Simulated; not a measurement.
# SnSe4Cu2Hg, PBE: a self-consistent calculation at fixed positions

Program: an electronic-structure code (development build), plane waves with its own PAW datasets. The cell is a slab in vacuum. It was generated, and needn't be a real material.

## Input

Lengths are in Å, energies in eV and positions fractional. Keys for the starting density, mixing and convergence are left out.

```yaml
crystal:
  lattice:
    - [5.945313, 0.0, 0.0]
    - [2.965115, 6.46068, 0.0]
    - [0.0, 0.0, 22.1754341]
  atoms:
    - { symbol: Sn, position: [0.653889, 0.758578, 0.50696458] }
    - { symbol: Se, position: [0.559314, 0.421168, 0.53917472] }
    - { symbol: Se, position: [0.802149, 0.885936, 0.61184321] }
    - { symbol: Se, position: [0.894811, 0.627509, 0.42425842] }
    - { symbol: Se, position: [0.202524, 0.093155, 0.47441992] }
    - { symbol: Cu, position: [0.935296, 0.131354, 0.58631266] }
    - { symbol: Cu, position: [0.369158, 0.391985, 0.44514159] }
    - { symbol: Hg, position: [0.015234, 0.950255, 0.38815679] }
kpoints:
  mp_grid: { grid: [4, 3, 1], shift: [0.0, 0.5, 0.0] }
magnetization:
  spin_polarized: false
scf:
  occupations: { method: fermi_dirac }
hamiltonian:
  pseudopotentials: { kind: paw }
  xc: pbe
basis:
  ecutwfc: 420
efield:
  axis: 3
  dipole_correction: true
```

## Result

- Free energy: -54962.1059 eV per cell, -6870.2632 eV per atom (its zero depends on the PAW datasets)
- Energy extrapolated to zero smearing: -54962.0323 eV per cell
- Valence electrons: 136
- k-points at the start of the run: 7
- Spin: not polarised

Electrons near each atom are the smooth valence density's integral over a sphere (radii in Å: Sn 1.40, Se 1.40, Cu 1.40, Hg 1.40). The spheres may overlap, only waves up to 11 Å⁻¹ are summed, and the values aren't ionic charges.

| Atom | Electrons |
|---|---|
| Sn 1 | 12.25 |
| Se 2 | 14.88 |
| Se 3 | 14.87 |
| Se 4 | 15.12 |
| Se 5 | 14.82 |
| Cu 6 | 18.26 |
| Cu 7 | 18.16 |
| Hg 8 | 18.48 |

Long-wave Fourier components of the smooth valence density, as its integral over the cell times exp(-iG·r), in electrons:

| h k l | d, Å | Re | Im |
|---|---|---|---|
| 0 0 1 | 22.175 | -120 | -4.46 |
| 0 0 2 | 11.088 | 79.2 | 8.04 |
| 0 0 3 | 7.392 | -29.9 | -10.4 |
| 0 1 0 | 6.461 | 16.0 | -1.50 |
| 0 1 1 | 6.203 | -4.79 | 10.1 |
| 0 1 -1 | 6.203 | -14.6 | -3.08 |
| 0 1 2 | 5.582 | -13.7 | -19.8 |
| 0 1 -2 | 5.582 | 2.92 | 3.85 |
| 0 0 4 | 5.544 | -10.2 | 11.7 |
| 1 0 0 | 5.403 | 21.1 | 15.5 |
| 1 1 0 | 5.399 | 14.6 | 11.2 |
| 1 0 1 | 5.250 | -30.6 | -16.5 |
| 1 0 -1 | 5.250 | 3.56 | -6.36 |
| 1 1 1 | 5.245 | -8.93 | -3.61 |

This state isn't known to be the ground state.
